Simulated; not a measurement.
# Ce2Pd2P2, a composed functional: a self-consistent calculation at fixed positions

Program: an electronic-structure code (development build), plane waves with its own PAW datasets. The cell is a known structure type with other elements put in, then strained and with its atoms displaced. It was generated, and needn't be a real material.

## Input

Lengths are in Å, energies in eV and positions fractional. Keys for the starting density, mixing and convergence are left out.

```yaml
crystal:
  lattice:
    - [2.135393, 3.759462, 0.081879]
    - [-2.013072, 3.68884, 0.024145]
    - [0.10505, 0.111379, 7.647274]
  atoms:
    - { symbol: Ce, position: [0.000217, 0.968393, 0.494633] }
    - { symbol: Ce, position: [0.966565, 0.982367, 0.990409] }
    - { symbol: Pd, position: [0.630361, 0.679669, 0.763581] }
    - { symbol: Pd, position: [0.304632, 0.406893, 0.275692] }
    - { symbol: P, position: [0.337078, 0.365767, 0.757786] }
    - { symbol: P, position: [0.689724, 0.62273, 0.222367] }
kpoints:
  mp_grid: { grid: [3, 3, 1], shift: [0, 0, 0] }
magnetization:
  spin_polarized: false
scf:
  occupations: { method: fermi_dirac }
hamiltonian:
  pseudopotentials: { kind: paw }
  xc:
    exchange: pbe
    correlation: pbe
    exx: [{ coeff: 0.168, omega: 1.194 }, { coeff: 0.094 }]
basis:
  ecutwfc: 420
```

## Result

The hybrid ran on the mesh above. Its free energy and density were then corrected to a 5×5×3 mesh, by adding the change that a PBE run showed between the two meshes.

- Free energy: -28621.0393 eV per cell, -4770.1732 eV per atom (its zero depends on the PAW datasets)
- Valence electrons: 70
- k-points at the start of the run: 5
- Spin: not polarised

Electrons near each atom are the smooth valence density's integral over a sphere (radii in Å: Ce 1.40, Pd 1.40, P 1.39). The spheres may overlap, only waves up to 11 Å⁻¹ are summed, and the values aren't ionic charges.

| Atom | Electrons |
|---|---|
| Ce 1 | 9.33 |
| Ce 2 | 9.34 |
| Pd 3 | 17.62 |
| Pd 4 | 17.66 |
| P 5 | 4.87 |
| P 6 | 4.82 |

Long-wave Fourier components of the smooth valence density, as its integral over the cell times exp(-iG·r), in electrons:

| h k l | d, Å | Re | Im |
|---|---|---|---|
| 0 0 1 | 7.643 | -0.31 | 0.50 |
| 0 0 2 | 3.821 | -18.9 | 7.22 |
| 1 1 0 | 3.721 | 1.97 | 3.86 |
| 1 0 0 | 3.673 | -3.91 | -1.37 |
| 0 1 0 | 3.572 | -8.52 | 6.36 |
| 1 1 1 | 3.384 | 19.4 | -3.95 |
| 1 0 1 | 3.361 | -17.4 | -0.50 |
| 1 1 -1 | 3.309 | -19.7 | -1.28 |
| 1 0 -1 | 3.263 | 16.5 | 8.58 |
| 0 1 -1 | 3.248 | 15.8 | -3.33 |
| 0 1 1 | 3.224 | -13.9 | 6.92 |
| 1 1 2 | 2.704 | 11.8 | 1.11 |
| 1 0 2 | 2.700 | 21.3 | 0.98 |
| 1 1 -2 | 2.629 | 15.8 | 2.26 |

This state isn't known to be the ground state.
